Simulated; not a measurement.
# P2Pd2Ba, HSE06: a self-consistent calculation at fixed positions

Program: an electronic-structure code (development build), plane waves with its own PAW datasets. The cell is a known structure type with other elements put in, then strained and with its atoms displaced. It was generated, and needn't be a real material.

## Input

Lengths are in Å, energies in eV and positions fractional. Keys for the starting density, mixing and convergence are left out.

```yaml
crystal:
  lattice:
    - [-0.006461, 4.358713, -0.009544]
    - [4.384012, -0.006461, -0.006321]
    - [2.196018, 2.187061, -5.001886]
  atoms:
    - { symbol: P, position: [0.381322, 0.405179, 0.250194] }
    - { symbol: P, position: [0.58022, 0.626536, 0.738388] }
    - { symbol: Pd, position: [0.722918, 0.254332, 0.490572], spin: 1.0 }
    - { symbol: Pd, position: [0.246757, 0.743704, 0.495416], spin: 1.0 }
    - { symbol: Ba, position: [0.995992, 0.986688, 0.993871] }
kpoints:
  mp_grid: { grid: [3, 3, 2], shift: [0, 0, 0] }
magnetization:
  spin_polarized: true
scf:
  occupations: { method: fermi_dirac }
hamiltonian:
  pseudopotentials: { kind: paw }
  xc: hse06
basis:
  ecutwfc: 420
```

## Result

The hybrid ran on the mesh above. Its free energy and density were then corrected to a 5×5×4 mesh, by adding the change that a PBE run showed between the two meshes.

- Free energy: -21421.0555 eV per cell, -4284.2111 eV per atom (its zero depends on the PAW datasets)
- Valence electrons: 56
- k-points at the start of the run: 10
- Spin: collinear, with every site's spin moment under 0.01 μB

Electrons near each atom are the smooth valence density's integral over a sphere (radii in Å: P 1.39, Pd 1.40, Ba 1.40). The spheres may overlap, only waves up to 11 Å⁻¹ are summed, and the values aren't ionic charges.

| Atom | Electrons |
|---|---|
| P 1 | 4.64 |
| P 2 | 4.61 |
| Pd 3 | 17.49 |
| Pd 4 | 17.52 |
| Ba 5 | 7.45 |

Long-wave Fourier components of the smooth valence density, as its integral over the cell times exp(-iG·r), in electrons:

| h k l | d, Å | Re | Im |
|---|---|---|---|
| 0 0 1 | 4.994 | -24.2 | -1.10 |
| 0 1 1 | 4.019 | 2.30 | 0.89 |
| 0 1 0 | 4.010 | 0.00 | 0.86 |
| 1 0 1 | 4.001 | 4.68 | 0.19 |
| 1 0 0 | 3.988 | -1.36 | -0.61 |
| 1 -1 0 | 3.095 | -16.6 | -1.50 |
| 1 1 1 | 3.086 | -16.6 | -2.75 |
| 0 1 2 | 2.655 | 4.58 | 0.36 |
| 1 0 2 | 2.651 | 2.53 | 0.27 |
| 0 1 -1 | 2.648 | 5.27 | -0.14 |
| 1 0 -1 | 2.640 | 5.34 | 0.16 |
| 1 -1 1 | 2.632 | 22.8 | 2.62 |
| 1 1 2 | 2.631 | 22.2 | 4.34 |
| 1 -1 -1 | 2.630 | 23.3 | 0.69 |

This state isn't known to be the ground state.
